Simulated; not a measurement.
# Rh4Hg2S6, r2SCAN: a self-consistent calculation at fixed positions

Program: an electronic-structure code (development build), plane waves with its own PAW datasets. The cell is a known structure type with other elements put in, at an estimated volume. It was generated, and needn't be a real material.

## Input

Lengths are in Å, energies in eV and positions fractional. Keys for the starting density, mixing and convergence are left out.

```yaml
crystal:
  lattice:
    - [6.923932, 0.0, 0.0]
    - [0.0, 6.923932, 0.0]
    - [0.0, 0.0, 4.99009]
  atoms:
    - { symbol: Rh, position: [0.0, 0.0, 0.0] }
    - { symbol: Rh, position: [0.5, 0.0, 0.0] }
    - { symbol: Rh, position: [0.0, 0.5, 0.0] }
    - { symbol: Rh, position: [0.5, 0.5, 0.0] }
    - { symbol: Hg, position: [0.33333, 0.66667, 0.3507] }
    - { symbol: Hg, position: [0.66667, 0.33333, 0.6493] }
    - { symbol: S, position: [0.8196, 0.1804, 0.2492] }
    - { symbol: S, position: [0.8196, 0.6392, 0.2492] }
    - { symbol: S, position: [0.3608, 0.1804, 0.2492] }
    - { symbol: S, position: [0.1804, 0.8196, 0.7508] }
    - { symbol: S, position: [0.6392, 0.8196, 0.7508] }
    - { symbol: S, position: [0.1804, 0.3608, 0.7508] }
kpoints:
  mp_grid: { grid: [3, 3, 4], shift: [0.0, 0.0, 0.5] }
magnetization:
  spin_polarized: false
scf:
  occupations: { method: fermi_dirac }
  lower_state_search: "off"
hamiltonian:
  pseudopotentials: { kind: paw }
  xc: r2scan
basis:
  ecutwfc: 500
```

## Result

- Free energy: -58745.4052 eV per cell, -4895.4504 eV per atom (its zero depends on the PAW datasets)
- Energy extrapolated to zero smearing: -58745.2660 eV per cell
- Valence electrons: 144
- k-points at the start of the run: 12
- Spin: not polarised

Electrons near each atom are the smooth valence density's integral over a sphere (radii in Å: Rh 1.40, Hg 1.40, S 1.32). The spheres may overlap, only waves up to 11 Å⁻¹ are summed, and the values aren't ionic charges.

| Atom | Electrons |
|---|---|
| Rh 1 | 16.29 |
| Rh 2 | 16.78 |
| Rh 3 | 16.78 |
| Rh 4 | 16.26 |
| Hg 5 | 18.68 |
| Hg 6 | 18.68 |
| S 7 | 5.40 |
| S 8 | 5.55 |
| S 9 | 5.55 |
| S 10 | 5.40 |
| S 11 | 5.55 |
| S 12 | 5.55 |

Long-wave Fourier components of the smooth valence density, as its integral over the cell times exp(-iG·r), in electrons:

| h k l | d, Å | Re | Im |
|---|---|---|---|
| 0 1 0 | 6.924 | -16.0 | 0.00 |
| 1 0 0 | 6.924 | -16.0 | 0.00 |
| 0 0 1 | 4.990 | 37.2 | 0.00 |
| 1 1 0 | 4.896 | 24.8 | 0.00 |
| 1 -1 0 | 4.896 | -14.6 | 0.00 |
| 0 1 1 | 4.048 | 22.3 | 0.00 |
| 0 1 -1 | 4.048 | -4.48 | 0.00 |
| 1 0 1 | 4.048 | -4.48 | 0.00 |
| 1 0 -1 | 4.048 | 22.3 | 0.00 |
| 1 1 1 | 3.495 | -16.4 | 0.00 |
| 1 1 -1 | 3.495 | -16.4 | 0.00 |
| 1 -1 1 | 3.495 | 21.0 | 0.00 |
| 1 -1 -1 | 3.495 | -4.78 | 0.00 |
| 0 2 0 | 3.462 | 24.4 | 0.00 |

This state isn't known to be the ground state.
